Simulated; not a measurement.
# MnCaP2Li2, a composed functional: a self-consistent calculation at fixed positions

Program: an electronic-structure code (development build), plane waves with its own PAW datasets. The cell is a crystal's, with a point defect. It was generated, and needn't be a real material.

## Input

Lengths are in Å, energies in eV and positions fractional. Keys for the starting density, mixing and convergence are left out.

```yaml
crystal:
  lattice:
    - [4.380413, -0.116798, 0.053803]
    - [-0.116798, 4.318681, 0.008605]
    - [0.077548, 0.012402, 6.076477]
  atoms:
    - { symbol: Mn, position: [0.009247, 0.995744, 0.033066] }
    - { symbol: Ca, position: [0.476386, 0.47241, 0.997404] }
    - { symbol: P, position: [0.950189, 0.502362, 0.754027] }
    - { symbol: P, position: [0.517252, 0.024623, 0.202767] }
    - { symbol: Li, position: [0.013512, 0.041361, 0.476298] }
    - { symbol: Li, position: [0.475752, 0.505278, 0.49207] }
kpoints:
  mp_grid: { grid: [4, 4, 3], shift: [0.0, 0.0, 0.5] }
magnetization:
  spin_polarized: true
scf:
  occupations: { method: fermi_dirac }
hamiltonian:
  pseudopotentials: { kind: paw }
  xc: { exchange: r2scan, correlation: pbe }
basis:
  ecutwfc: 500
```

## Result

- Free energy: -7657.6699 eV per cell, -1276.2783 eV per atom (its zero depends on the PAW datasets)
- Energy extrapolated to zero smearing: -7657.6691 eV per cell
- Valence electrons: 41
- k-points at the start of the run: 26
- Spin: collinear
- Total spin moment of the cell: about 5.0 μB

Electrons near each atom are the smooth valence density's integral over a sphere (radii in Å: Mn 1.40, Ca 1.40, P 1.39, Li 1.40). The spheres may overlap, only waves up to 11 Å⁻¹ are summed, and the values aren't ionic charges. The spin moments are the program's own, from other spheres that don't overlap.

| Atom | Electrons | Spin moment, μB |
|---|---|---|
| Mn 1 | 14.08 | 4.12 |
| Ca 2 | 8.92 | 0.04 |
| P 3 | 4.59 | 0.04 |
| P 4 | 4.87 | 0.03 |
| Li 5 | 2.58 | 0.02 |
| Li 6 | 2.62 | 0.02 |

Long-wave Fourier components of the smooth valence density, as its integral over the cell times exp(-iG·r), in electrons:

| h k l | d, Å | Re | Im |
|---|---|---|---|
| 0 0 1 | 6.075 | 17.8 | -2.87 |
| 1 0 0 | 4.375 | 4.83 | -0.91 |
| 0 1 0 | 4.314 | 4.90 | -1.88 |
| 1 0 1 | 3.593 | 3.27 | 1.38 |
| 0 1 1 | 3.526 | 5.05 | -8.09 |
| 0 1 -1 | 3.509 | 5.88 | 7.04 |
| 1 0 -1 | 3.508 | 4.64 | -3.22 |
| 1 -1 0 | 3.158 | 16.1 | -1.14 |
| 0 0 2 | 3.038 | 15.3 | -4.29 |
| 1 1 0 | 2.992 | 15.7 | 0.98 |
| 1 -1 1 | 2.819 | 11.3 | -3.91 |
| 1 -1 -1 | 2.785 | 10.7 | 0.63 |
| 1 1 1 | 2.707 | 11.1 | -0.44 |
| 1 1 -1 | 2.663 | 9.83 | 4.01 |

This state isn't known to be the ground state.
